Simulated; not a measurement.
# Br3ClSe4, r2SCAN: a self-consistent calculation at fixed positions

Program: an electronic-structure code (development build), plane waves with its own PAW datasets. The cell is a crystal's, with a point defect. It was generated, and needn't be a real material.

## Input

Lengths are in Å, energies in eV and positions fractional. Keys for the starting density, mixing and convergence are left out.

```yaml
crystal:
  lattice:
    - [-14.134929, -0.291395, 0.062023]
    - [-0.081543, -3.482543, 2.740991]
    - [0.058138, 3.439126, 2.685839]
  atoms:
    - { symbol: Br, position: [0.833852, 0.947257, 0.069484] }
    - { symbol: Br, position: [0.162267, 0.063128, 0.939444] }
    - { symbol: Cl, position: [0.66352, 0.44373, 0.565221] }
    - { symbol: Br, position: [0.333565, 0.560442, 0.436813] }
    - { symbol: Se, position: [0.948964, 0.184629, 0.434082] }
    - { symbol: Se, position: [0.054123, 0.433435, 0.180656] }
    - { symbol: Se, position: [0.55229, 0.678321, 0.940588] }
    - { symbol: Se, position: [0.452038, 0.943431, 0.673584] }
kpoints:
  mp_grid: { grid: [2, 4, 4], shift: [0.0, 0.5, 0.5] }
magnetization:
  spin_polarized: false
scf:
  occupations: { method: fermi_dirac }
  lower_state_search: "off"
hamiltonian:
  pseudopotentials: { kind: paw }
  xc: r2scan
total_charge: -2
basis:
  ecutwfc: 500
```

## Result

- Free energy: -31366.4973 eV per cell, -3920.8122 eV per atom (its zero depends on the PAW datasets)
- Energy extrapolated to zero smearing: -31366.3814 eV per cell
- Valence electrons: 94
- k-points at the start of the run: 16
- Spin: not polarised

Electrons near each atom are the smooth valence density's integral over a sphere (radii in Å: Br 1.40, Cl 1.28, Se 1.40). The spheres may overlap, only waves up to 11 Å⁻¹ are summed, and the values aren't ionic charges.

| Atom | Electrons |
|---|---|
| Br 1 | 6.17 |
| Br 2 | 6.20 |
| Cl 3 | 6.24 |
| Br 4 | 6.15 |
| Se 5 | 15.09 |
| Se 6 | 15.12 |
| Se 7 | 15.04 |
| Se 8 | 15.05 |

Long-wave Fourier components of the smooth valence density, as its integral over the cell times exp(-iG·r), in electrons:

| h k l | d, Å | Re | Im |
|---|---|---|---|
| 1 0 0 | 14.126 | -0.17 | 0.21 |
| 2 0 0 | 7.063 | 35.5 | -1.50 |
| 3 0 0 | 4.709 | -0.49 | 0.15 |
| 0 1 0 | 4.302 | -0.65 | -1.32 |
| 0 0 1 | 4.237 | -0.85 | -0.74 |
| 1 1 0 | 4.152 | -3.99 | -31.2 |
| 1 -1 0 | 4.080 | -3.61 | 30.9 |
| 1 0 -1 | 4.079 | -2.71 | 30.7 |
| 1 0 1 | 4.038 | -3.85 | -31.1 |
| 2 1 0 | 3.727 | 3.63 | 19.4 |
| 2 0 -1 | 3.663 | 1.66 | -19.3 |
| 2 -1 0 | 3.623 | -2.03 | 20.3 |
| 2 0 1 | 3.604 | -2.14 | -19.1 |
| 4 0 0 | 3.531 | 4.91 | -0.51 |

This state isn't known to be the ground state.
